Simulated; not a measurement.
# La3ScS8Cu4, PBE: a self-consistent calculation at fixed positions

Program: an electronic-structure code (development build), plane waves with its own PAW datasets. The cell is a crystal's, with a point defect. It was generated, and needn't be a real material.

## Input

Lengths are in Å, energies in eV and positions fractional. Keys for the starting density, mixing and convergence are left out.

```yaml
crystal:
  lattice:
    - [6.387194, -0.002745, -0.005504]
    - [-0.003032, 7.101232, 0.006788]
    - [-1.020805, 0.006792, 6.581854]
  atoms:
    - { symbol: La, position: [0.831838, 0.054288, 0.214828] }
    - { symbol: Sc, position: [0.184086, 0.54408, 0.300847] }
    - { symbol: La, position: [0.182021, 0.936405, 0.822109] }
    - { symbol: La, position: [0.801918, 0.458785, 0.67108] }
    - { symbol: S, position: [0.446414, 0.578218, 0.725069] }
    - { symbol: S, position: [0.555725, 0.126983, 0.786511] }
    - { symbol: S, position: [0.5431, 0.367167, 0.245998] }
    - { symbol: S, position: [0.406803, 0.894329, 0.215162] }
    - { symbol: Cu, position: [0.406447, 0.184124, 0.438611] }
    - { symbol: Cu, position: [0.572326, 0.702951, 0.043598] }
    - { symbol: Cu, position: [0.598907, 0.829447, 0.571542] }
    - { symbol: Cu, position: [0.391545, 0.349378, 0.843885] }
    - { symbol: S, position: [0.102232, 0.237904, 0.475428] }
    - { symbol: S, position: [0.960302, 0.735838, 0.024041] }
    - { symbol: S, position: [0.929388, 0.7829, 0.526614] }
    - { symbol: S, position: [0.087082, 0.227897, 0.995386] }
kpoints:
  mp_grid: { grid: [3, 3, 3], shift: [0.0, 0.0, 0.0] }
magnetization:
  spin_polarized: false
scf:
  occupations: { method: fermi_dirac }
  lower_state_search: "off"
hamiltonian:
  pseudopotentials: { kind: paw }
  xc: pbe
basis:
  ecutwfc: 420
```

## Result

- Free energy: -54619.6764 eV per cell, -3413.7298 eV per atom (its zero depends on the PAW datasets)
- Energy extrapolated to zero smearing: -54619.6749 eV per cell
- Valence electrons: 168
- k-points at the start of the run: 14
- Spin: not polarised

Electrons near each atom are the smooth valence density's integral over a sphere (radii in Å: La 1.40, Sc 1.40, S 1.32, Cu 1.40). The spheres may overlap, only waves up to 11 Å⁻¹ are summed, and the values aren't ionic charges.

| Atom | Electrons |
|---|---|
| La 1 | 8.35 |
| Sc 2 | 9.39 |
| La 3 | 8.52 |
| La 4 | 8.34 |
| S 5 | 6.10 |
| S 6 | 5.75 |
| S 7 | 5.50 |
| S 8 | 5.51 |
| Cu 9 | 19.17 |
| Cu 10 | 18.69 |
| Cu 11 | 18.65 |
| Cu 12 | 19.60 |
| S 13 | 5.75 |
| S 14 | 5.55 |
| S 15 | 5.64 |
| S 16 | 5.55 |

Long-wave Fourier components of the smooth valence density, as its integral over the cell times exp(-iG·r), in electrons:

| h k l | d, Å | Re | Im |
|---|---|---|---|
| 0 1 0 | 7.101 | 0.26 | 0.75 |
| 0 0 1 | 6.581 | -5.14 | 8.34 |
| 1 0 0 | 6.311 | -45.5 | -7.37 |
| 1 0 -1 | 4.952 | 2.86 | 8.48 |
| 0 1 1 | 4.832 | -10.3 | 3.33 |
| 0 1 -1 | 4.822 | -14.8 | 15.3 |
| 1 -1 0 | 4.718 | 30.7 | 5.12 |
| 1 1 0 | 4.716 | -25.9 | 5.15 |
| 1 0 1 | 4.240 | 2.55 | -11.2 |
| 1 -1 -1 | 4.066 | 3.39 | -4.76 |
| 1 1 -1 | 4.058 | 21.5 | -8.33 |
| 1 1 1 | 3.642 | 27.1 | -9.26 |
| 1 -1 1 | 3.639 | 23.6 | 18.4 |
| 0 2 0 | 3.551 | -29.6 | 6.77 |

This state isn't known to be the ground state.
